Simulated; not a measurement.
# PbMnRh2, PBE0: a self-consistent calculation at fixed positions

Program: an electronic-structure code (development build), plane waves with its own PAW datasets. The cell is strained, with displaced atoms. It was generated, and needn't be a real material.

## Input

Lengths are in Å, energies in eV and positions fractional. Keys for the starting density, mixing and convergence are left out.

```yaml
crystal:
  lattice:
    - [0.027591, 3.297037, 3.282577]
    - [3.266439, 0.025905, 3.284263]
    - [3.240322, 3.272607, 0.052022]
  atoms:
    - { symbol: Pb, position: [0.444224, 0.510642, 0.558153], spin: 0.0 }
    - { symbol: Mn, position: [0.990308, 0.991811, 0.033284], spin: 4.5 }
    - { symbol: Rh, position: [0.260114, 0.225399, 0.334887], spin: 1.0 }
    - { symbol: Rh, position: [0.793202, 0.668756, 0.805386], spin: 1.0 }
kpoints:
  mp_grid: { grid: [3, 3, 3], shift: [0, 0, 0] }
magnetization:
  spin_polarized: true
scf:
  occupations: { method: fermi_dirac }
hamiltonian:
  pseudopotentials: { kind: paw }
  xc: pbe0
basis:
  ecutwfc: 420
```

## Result

The hybrid ran on the mesh above. Its free energy and density were then corrected to a 5×5×5 mesh, by adding the change that a PBE run showed between the two meshes.

- Free energy: -28614.5448 eV per cell, -7153.6362 eV per atom (its zero depends on the PAW datasets)
- Valence electrons: 63
- k-points at the start of the run: 14
- Spin: collinear
- Total spin moment of the cell: about 5.5 μB

Electrons near each atom are the smooth valence density's integral over a sphere (radii in Å: Pb 1.40, Mn 1.40, Rh 1.40). The spheres may overlap, only waves up to 11 Å⁻¹ are summed, and the values aren't ionic charges. The spin moments are the program's own, from other spheres that don't overlap.

| Atom | Electrons | Spin moment, μB |
|---|---|---|
| Pb 1 | 12.26 | -0.02 |
| Mn 2 | 14.09 | 4.22 |
| Rh 3 | 16.28 | 0.56 |
| Rh 4 | 16.34 | 0.53 |

Long-wave Fourier components of the smooth valence density, as its integral over the cell times exp(-iG·r), in electrons:

| h k l | d, Å | Re | Im |
|---|---|---|---|
| 1 1 1 | 3.800 | 6.51 | -1.52 |
| 0 1 0 | 3.761 | -1.77 | -0.29 |
| 1 0 0 | 3.757 | 5.62 | -2.84 |
| 0 0 1 | 3.720 | 0.72 | 1.85 |
| 1 0 1 | 3.272 | 0.02 | 11.5 |
| 1 1 0 | 3.257 | -4.05 | -0.28 |
| 0 1 1 | 3.239 | -3.92 | -2.72 |
| 2 1 1 | 2.326 | 28.7 | -5.96 |
| 1 2 1 | 2.316 | 29.3 | -0.32 |
| 1 1 2 | 2.302 | 24.9 | -15.2 |
| 1 -1 0 | 2.301 | 27.1 | -5.26 |
| 0 1 -1 | 2.291 | 24.8 | 15.0 |
| 1 0 -1 | 2.278 | 27.3 | 9.94 |
| 2 1 2 | 1.982 | 1.81 | 0.16 |

This state isn't known to be the ground state.
